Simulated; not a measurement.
# AuEu3O6, r2SCAN +U: a self-consistent calculation at fixed positions

Program: an electronic-structure code (development build), plane waves with its own PAW datasets. The cell is strained, with displaced atoms. It was generated, and needn't be a real material.

## Input

Lengths are in Å, energies in eV and positions fractional. Keys for the starting density, mixing and convergence are left out.

```yaml
crystal:
  lattice:
    - [3.807054, 0.098695, -0.038892]
    - [0.058069, 5.879323, -0.056662]
    - [-1.705107, -0.247522, 6.546979]
  atoms:
    - { symbol: Au, position: [0.993358, 0.000436, 0.999535] }
    - { symbol: Eu, position: [0.396743, 0.476804, 0.240139], spin: -7.0 }
    - { symbol: Eu, position: [0.605772, 0.527423, 0.764769], spin: 7.0 }
    - { symbol: O, position: [0.168086, 0.304492, 0.88701] }
    - { symbol: O, position: [0.842887, 0.694613, 0.11454] }
    - { symbol: O, position: [0.491836, 0.732514, 0.472675] }
    - { symbol: O, position: [0.515137, 0.255771, 0.521506] }
    - { symbol: O, position: [0.135622, 0.803622, 0.789118] }
    - { symbol: O, position: [0.868543, 0.202188, 0.210667] }
    - { symbol: Eu, position: [0.991, 0.999659, 0.496357], spin: 7.0 }
kpoints:
  mp_grid: { grid: [5, 3, 3], shift: [0.5, 0.0, 0.5] }
magnetization:
  spin_polarized: true
scf:
  occupations: { method: methfessel_paxton, width: 0.0299 }
hamiltonian:
  pseudopotentials: { kind: paw }
  xc: r2scan
  hubbard:
    projectors: all-electron-ortho-atomic
    sites:
      - { species: Eu, l: f, u_eff: 4.57 }
      - { species: O, l: p, u_eff: 0.0 }
    v: [{ species: [Eu, O], l: [f, p], v: 0.43, r_cut: 2.512 }]
basis:
  ecutwfc: 500
```

## Result

- Free energy: -42922.7926 eV per cell, -4292.2793 eV per atom (its zero depends on the PAW datasets)
- Energy extrapolated to zero smearing: -42922.7926 eV per cell
- Valence electrons: 106
- k-points at the start of the run: 23
- Spin: collinear
- Total spin moment of the cell: about 6.0 μB

Electrons near each atom are the smooth valence density's integral over a sphere (radii in Å: Au 1.40, Eu 1.40, O 0.95). The spheres may overlap, only waves up to 11 Å⁻¹ are summed, and the values aren't ionic charges. The spin moments are the program's own, from other spheres that don't overlap.

| Atom | Electrons | Spin moment, μB |
|---|---|---|
| Au 1 | 18.08 | 0.00 |
| Eu 2 | 14.79 | -5.80 |
| Eu 3 | 14.69 | 5.87 |
| O 4 | 5.62 | -0.01 |
| O 5 | 5.64 | 0.00 |
| O 6 | 5.77 | -0.02 |
| O 7 | 5.75 | -0.04 |
| O 8 | 5.74 | -0.05 |
| O 9 | 5.75 | -0.02 |
| Eu 10 | 14.65 | 5.92 |

Long-wave Fourier components of the smooth valence density, as its integral over the cell times exp(-iG·r), in electrons:

| h k l | d, Å | Re | Im |
|---|---|---|---|
| 0 0 1 | 6.527 | 4.64 | -0.57 |
| 0 1 0 | 5.871 | 1.63 | 0.23 |
| 0 1 -1 | 4.455 | 4.86 | -0.13 |
| 0 1 1 | 4.280 | -6.15 | 0.17 |
| 1 0 0 | 3.674 | 8.48 | 1.27 |
| 1 0 -1 | 3.633 | 17.3 | -0.07 |
| 0 0 2 | 3.264 | 4.50 | 1.47 |
| 1 1 -1 | 3.155 | -13.8 | 0.22 |
| 1 1 0 | 3.149 | 36.4 | 0.82 |
| 1 -1 0 | 3.081 | 39.8 | 0.90 |
| 1 -1 -1 | 3.027 | -7.24 | -0.17 |
| 0 2 0 | 2.936 | 15.4 | -0.93 |
| 0 1 -2 | 2.903 | 34.0 | -0.31 |
| 1 0 1 | 2.894 | 14.4 | -0.41 |

This state isn't known to be the ground state.
